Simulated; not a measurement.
# V3Tm2Si2, r2SCAN: a self-consistent calculation at fixed positions

Program: an electronic-structure code (development build), plane waves with its own PAW datasets. The cell is a known structure type with other elements put in, then strained and with its atoms displaced. It was generated, and needn't be a real material.

## Input

Lengths are in Å, energies in eV and positions fractional. Keys for the starting density, mixing and convergence are left out.

```yaml
crystal:
  lattice:
    - [0.015767, 4.003351, -0.007117]
    - [5.144178, -1.981915, -0.070096]
    - [1.314331, 0.016121, -6.44231]
  atoms:
    - { symbol: V, position: [0.995659, 0.993068, 0.008514] }
    - { symbol: Tm, position: [0.610667, 0.267624, 0.668722] }
    - { symbol: Tm, position: [0.358617, 0.736567, 0.318694] }
    - { symbol: V, position: [0.300458, 0.637637, 0.864404] }
    - { symbol: V, position: [0.673973, 0.399452, 0.118728] }
    - { symbol: Si, position: [0.035, 0.213617, 0.345258] }
    - { symbol: Si, position: [0.931068, 0.817886, 0.632815] }
kpoints:
  mp_grid: { grid: [5, 4, 3], shift: [0.0, 0.5, 0.5] }
magnetization:
  spin_polarized: false
scf:
  occupations: { method: fermi_dirac }
  lower_state_search: standard
hamiltonian:
  pseudopotentials: { kind: paw }
  xc: r2scan
basis:
  ecutwfc: 500
```

## Result

- Free energy: -35873.1157 eV per cell, -5124.7308 eV per atom (its zero depends on the PAW datasets)
- Energy extrapolated to zero smearing: -35872.7270 eV per cell
- Valence electrons: 93
- k-points at the start of the run: 30
- Spin: not polarised

Electrons near each atom are the smooth valence density's integral over a sphere (radii in Å: V 1.40, Tm 1.40, Si 1.40). The spheres may overlap, only waves up to 11 Å⁻¹ are summed, and the values aren't ionic charges.

| Atom | Electrons |
|---|---|
| V 1 | 11.89 |
| Tm 2 | 20.92 |
| Tm 3 | 20.98 |
| V 4 | 12.04 |
| V 5 | 12.05 |
| Si 6 | 3.56 |
| Si 7 | 3.49 |

Long-wave Fourier components of the smooth valence density, as its integral over the cell times exp(-iG·r), in electrons:

| h k l | d, Å | Re | Im |
|---|---|---|---|
| 0 0 1 | 6.423 | 5.19 | -0.78 |
| 0 1 0 | 5.033 | -7.19 | 2.24 |
| 0 1 1 | 4.451 | 20.5 | 2.31 |
| 1 0 0 | 3.729 | -19.1 | -2.35 |
| 1 -1 0 | 3.711 | -17.2 | -3.47 |
| 0 1 -1 | 3.605 | -18.4 | 2.20 |
| 1 0 1 | 3.347 | 3.04 | -1.17 |
| 1 -1 -1 | 3.324 | 0.55 | 0.11 |
| 0 0 2 | 3.211 | -11.6 | -2.58 |
| 1 0 -1 | 3.115 | 22.4 | 1.98 |
| 1 -1 1 | 3.113 | 25.1 | 0.37 |
| 0 1 2 | 3.015 | -24.3 | -1.89 |
| 1 1 0 | 2.580 | 42.7 | 1.88 |
| 1 -2 0 | 2.563 | 42.3 | 6.24 |

This state isn't known to be the ground state.
